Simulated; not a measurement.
# MoCl6CsK, a composed functional: a self-consistent calculation at fixed positions

Program: an electronic-structure code (development build), plane waves with its own PAW datasets. The cell is a crystal's, with a point defect. It was generated, and needn't be a real material.

## Input

Lengths are in Å, energies in eV and positions fractional. Keys for the starting density, mixing and convergence are left out.

```yaml
crystal:
  lattice:
    - [-0.016796, 5.105861, 5.060022]
    - [5.080935, 0.028309, 5.014916]
    - [5.097233, 5.077054, 0.012011]
  atoms:
    - { symbol: Mo, position: [0.980365, 0.036579, 0.996185] }
    - { symbol: Cl, position: [0.756342, 0.237886, 0.254863] }
    - { symbol: Cl, position: [0.239285, 0.738601, 0.240958] }
    - { symbol: Cl, position: [0.245578, 0.752976, 0.741412] }
    - { symbol: Cl, position: [0.78724, 0.248983, 0.741312] }
    - { symbol: Cl, position: [0.24639, 0.22703, 0.807094] }
    - { symbol: Cl, position: [0.779431, 0.737915, 0.20855] }
    - { symbol: Cs, position: [0.267468, 0.24384, 0.277579] }
    - { symbol: K, position: [0.752237, 0.800898, 0.667121] }
kpoints:
  mp_grid: { grid: [3, 3, 3], shift: [0.5, 0.0, 0.5] }
magnetization:
  spin_polarized: false
scf:
  occupations: { method: methfessel_paxton, width: 0.0226 }
hamiltonian:
  pseudopotentials: { kind: paw }
  xc: { exchange: { rpbe: 0.74, pbe: 0.26 }, correlation: pbe }
total_charge: 2
basis:
  ecutwfc: 420
```

## Result

- Free energy: -18692.3604 eV per cell, -2076.9289 eV per atom (its zero depends on the PAW datasets)
- Energy extrapolated to zero smearing: -18692.3604 eV per cell
- Valence electrons: 72
- k-points at the start of the run: 14
- Spin: not polarised

Electrons near each atom are the smooth valence density's integral over a sphere (radii in Å: Mo 1.40, Cl 1.28, Cs 1.40, K 1.40). The spheres may overlap, only waves up to 11 Å⁻¹ are summed, and the values aren't ionic charges.

| Atom | Electrons |
|---|---|
| Mo 1 | 12.16 |
| Cl 2 | 6.11 |
| Cl 3 | 6.06 |
| Cl 4 | 6.04 |
| Cl 5 | 6.12 |
| Cl 6 | 6.10 |
| Cl 7 | 6.04 |
| Cs 8 | 6.67 |
| K 9 | 7.77 |

Long-wave Fourier components of the smooth valence density, as its integral over the cell times exp(-iG·r), in electrons:

| h k l | d, Å | Re | Im |
|---|---|---|---|
| 1 0 0 | 5.888 | 14.1 | 1.85 |
| 1 1 1 | 5.862 | 14.2 | -1.71 |
| 0 0 1 | 5.843 | 9.69 | 0.02 |
| 0 1 0 | 5.818 | 14.2 | -1.70 |
| 0 1 1 | 5.097 | 8.19 | -1.60 |
| 1 0 1 | 5.077 | 9.58 | -1.16 |
| 1 1 0 | 5.031 | 9.04 | 1.02 |
| 1 -1 0 | 3.597 | 9.14 | 3.94 |
| 1 1 2 | 3.597 | 7.43 | 0.12 |
| 2 1 1 | 3.594 | 10.3 | 1.59 |
| 1 0 -1 | 3.592 | 9.69 | -2.57 |
| 1 2 1 | 3.569 | 9.27 | -5.21 |
| 0 1 -1 | 3.554 | 8.26 | -6.64 |
| 1 -1 -1 | 3.078 | 9.15 | 0.12 |

This state isn't known to be the ground state.
